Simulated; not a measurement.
# Ni2As2Co2, PBE: a self-consistent calculation at fixed positions

Program: an electronic-structure code (development build), plane waves with its own PAW datasets. The cell is a known structure type with other elements put in, at an estimated volume. It was generated, and needn't be a real material.

## Input

Lengths are in Å, energies in eV and positions fractional. Keys for the starting density, mixing and convergence are left out.

```yaml
crystal:
  lattice:
    - [3.799608, 0.0, 0.0]
    - [0.0, 3.799608, 0.0]
    - [0.0, 0.0, 5.983831]
  atoms:
    - { symbol: Ni, position: [0.0, 0.0, 0.0] }
    - { symbol: Ni, position: [0.5, 0.5, 0.0] }
    - { symbol: As, position: [0.5, 0.0, 0.665] }
    - { symbol: As, position: [0.0, 0.5, 0.335] }
    - { symbol: Co, position: [0.5, 0.0, 0.25] }
    - { symbol: Co, position: [0.0, 0.5, 0.75] }
kpoints:
  mp_grid: { grid: [5, 5, 3], shift: [0.5, 0.5, 0.5] }
magnetization:
  spin_polarized: false
scf:
  occupations: { method: fermi_dirac, width: 0.0201 }
  lower_state_search: "off"
hamiltonian:
  pseudopotentials: { kind: paw }
  xc: pbe
basis:
  ecutwfc: 420
```

## Result

- Free energy: -31642.7672 eV per cell, -5273.7945 eV per atom (its zero depends on the PAW datasets)
- Energy extrapolated to zero smearing: -31642.7595 eV per cell
- Valence electrons: 100
- k-points at the start of the run: 12
- Spin: not polarised

Electrons near each atom are the smooth valence density's integral over a sphere (radii in Å: Ni 1.38, As 1.40, Co 1.39). The spheres may overlap, only waves up to 11 Å⁻¹ are summed, and the values aren't ionic charges.

| Atom | Electrons |
|---|---|
| Ni 1 | 17.76 |
| Ni 2 | 17.76 |
| As 3 | 13.92 |
| As 4 | 13.92 |
| Co 5 | 16.66 |
| Co 6 | 16.66 |

Long-wave Fourier components of the smooth valence density, as the integral over the cell of the density times exp(-iG·r), in electrons:

| h k l | d, Å | Re | Im |
|---|---|---|---|
| 0 0 1 | 5.984 | 19.7 | 0.00 |
| 0 1 1 | 3.208 | 0.00 | -8.12 |
| 0 1 -1 | 3.208 | 0.00 | 8.12 |
| 1 0 1 | 3.208 | 0.00 | 8.12 |
| 1 0 -1 | 3.208 | 0.00 | -8.12 |
| 0 0 2 | 2.992 | -7.55 | 0.00 |
| 1 1 0 | 2.687 | -16.5 | 0.00 |
| 1 -1 0 | 2.687 | -16.5 | 0.00 |
| 1 1 1 | 2.451 | 33.0 | 0.00 |
| 1 1 -1 | 2.451 | 33.0 | 0.00 |
| 1 -1 1 | 2.451 | 33.0 | 0.00 |
| 1 -1 -1 | 2.451 | 33.0 | 0.00 |
| 0 1 2 | 2.351 | 0.00 | -14.6 |
| 0 1 -2 | 2.351 | 0.00 | 14.6 |

This state isn't known to be the ground state. Spin polarisation was switched off, and a magnetic state may lie much lower.
